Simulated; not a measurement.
# Si12As24, a composed functional: a self-consistent calculation at fixed positions

Program: an electronic-structure code (development build), plane waves with its own PAW datasets. The cell is a slab in vacuum. It was generated, and needn't be a real material.

## Input

Lengths are in Å, energies in eV and positions fractional. Keys for the starting density, mixing and convergence are left out.

```yaml
crystal:
  lattice:
    - [8.874242, 0.0, 0.0]
    - [-4.309723, -6.997545, 0.0]
    - [0.0, 0.0, 23.623247]
  atoms:
    - { symbol: Si, position: [0.853492, 0.161869, 0.081841] }
    - { symbol: Si, position: [0.527082, 0.46773, 0.225404] }
    - { symbol: Si, position: [0.181673, 0.783419, 0.373411] }
    - { symbol: Si, position: [0.333328, 0.16106, 0.072056] }
    - { symbol: Si, position: [0.973489, 0.460949, 0.22175] }
    - { symbol: Si, position: [0.653051, 0.782073, 0.378276] }
    - { symbol: Si, position: [0.341603, 0.647644, 0.070067] }
    - { symbol: Si, position: [0.006641, 0.961959, 0.233196] }
    - { symbol: Si, position: [0.65192, 0.261981, 0.37225] }
    - { symbol: Si, position: [0.865551, 0.70052, 0.067707] }
    - { symbol: Si, position: [0.506481, 0.966259, 0.2272] }
    - { symbol: Si, position: [0.17955, 0.286144, 0.372732] }
    - { symbol: As, position: [0.321169, 0.388173, 0.009339] }
    - { symbol: As, position: [0.014432, 0.729469, 0.166048] }
    - { symbol: As, position: [0.687714, 0.05657, 0.316016] }
    - { symbol: As, position: [0.075101, 0.634893, 0.011369] }
    - { symbol: As, position: [0.753607, 0.972204, 0.167335] }
    - { symbol: As, position: [0.389819, 0.245495, 0.316987] }
    - { symbol: As, position: [0.681427, 0.335421, 0.104622] }
    - { symbol: As, position: [0.326467, 0.633464, 0.248962] }
    - { symbol: As, position: [0.013337, 0.950997, 0.401632] }
    - { symbol: As, position: [0.565706, 0.908513, 0.01943] }
    - { symbol: As, position: [0.218323, 0.221237, 0.165549] }
    - { symbol: As, position: [0.906352, 0.550846, 0.319932] }
    - { symbol: As, position: [0.32987, 0.884781, 0.121989] }
    - { symbol: As, position: [0.977888, 0.181285, 0.286251] }
    - { symbol: As, position: [0.672396, 0.518483, 0.42736] }
    - { symbol: As, position: [0.589627, 0.646364, 0.130495] }
    - { symbol: As, position: [0.250437, 0.953846, 0.274625] }
    - { symbol: As, position: [0.941184, 0.277833, 0.432519] }
    - { symbol: As, position: [0.988586, 0.977951, 0.046915] }
    - { symbol: As, position: [0.654848, 0.296007, 0.206741] }
    - { symbol: As, position: [0.311775, 0.591207, 0.355438] }
    - { symbol: As, position: [0.087151, 0.375369, 0.131555] }
    - { symbol: As, position: [0.754285, 0.681273, 0.288439] }
    - { symbol: As, position: [0.443273, 0.003111, 0.431387] }
kpoints:
  mp_grid: { grid: [3, 3, 1], shift: [0.5, 0.5, 0.0] }
magnetization:
  spin_polarized: false
scf:
  occupations: { method: gaussian, width: 0.0673 }
  lower_state_search: "off"
hamiltonian:
  pseudopotentials: { kind: paw }
  xc: { exchange: { b88: 0.85, pbe: 0.15 }, correlation: lda }
basis:
  ecutwfc: 420
```

## Result

- Free energy: -125460.9506 eV per cell, -3485.0264 eV per atom (its zero depends on the PAW datasets)
- Energy extrapolated to zero smearing: -125460.9262 eV per cell
- Valence electrons: 408
- k-points at the start of the run: 5
- Spin: not polarised

Electrons near each atom are the smooth valence density's integral over a sphere (radii in Å: Si 1.40, As 1.40). The spheres may overlap, only waves up to 11 Å⁻¹ are summed, and the values aren't ionic charges.

| Atom | Electrons |
|---|---|
| Si 1 | 3.49 |
| Si 2 | 3.47 |
| Si 3 | 3.32 |
| Si 4 | 3.19 |
| Si 5 | 3.36 |
| Si 6 | 3.12 |
| Si 7 | 3.51 |
| Si 8 | 3.54 |
| Si 9 | 3.57 |
| Si 10 | 3.68 |
| Si 11 | 3.54 |
| Si 12 | 3.65 |
| As 13 | 13.88 |
| As 14 | 14.17 |
| As 15 | 14.36 |
| As 16 | 13.76 |
| As 17 | 14.20 |
| As 18 | 14.29 |
| As 19 | 14.02 |
| As 20 | 14.10 |
| As 21 | 13.91 |
| As 22 | 13.87 |
| As 23 | 14.24 |
| As 24 | 14.30 |
| As 25 | 14.09 |
| As 26 | 14.30 |
| As 27 | 13.89 |
| As 28 | 14.09 |
| As 29 | 14.39 |
| As 30 | 13.77 |
| As 31 | 14.34 |
| As 32 | 14.47 |
| As 33 | 14.33 |
| As 34 | 14.41 |
| As 35 | 14.38 |
| As 36 | 13.93 |

Long-wave Fourier components of the smooth valence density, as its integral over the cell times exp(-iG·r), in electrons:

| h k l | d, Å | Re | Im |
|---|---|---|---|
| 0 0 1 | 23.623 | 43.8 | -274 |
| 0 0 2 | 11.812 | -36.0 | -8.05 |
| 0 0 3 | 7.874 | 37.0 | -62.1 |
| 1 0 0 | 7.556 | 9.27 | -1.42 |
| 1 -1 0 | 7.433 | -3.86 | 1.64 |
| 1 0 1 | 7.197 | 5.95 | -23.1 |
| 1 0 -1 | 7.197 | -3.04 | -11.5 |
| 1 -1 1 | 7.090 | 0.30 | 15.4 |
| 1 -1 -1 | 7.090 | 9.03 | 12.2 |
| 0 1 0 | 6.997 | 5.42 | -1.85 |
| 0 1 1 | 6.709 | -7.77 | 10.5 |
| 0 1 -1 | 6.709 | 1.69 | 19.0 |
| 1 0 2 | 6.365 | -1.66 | -5.80 |
| 1 0 -2 | 6.365 | 4.08 | -6.40 |

This state isn't known to be the ground state.
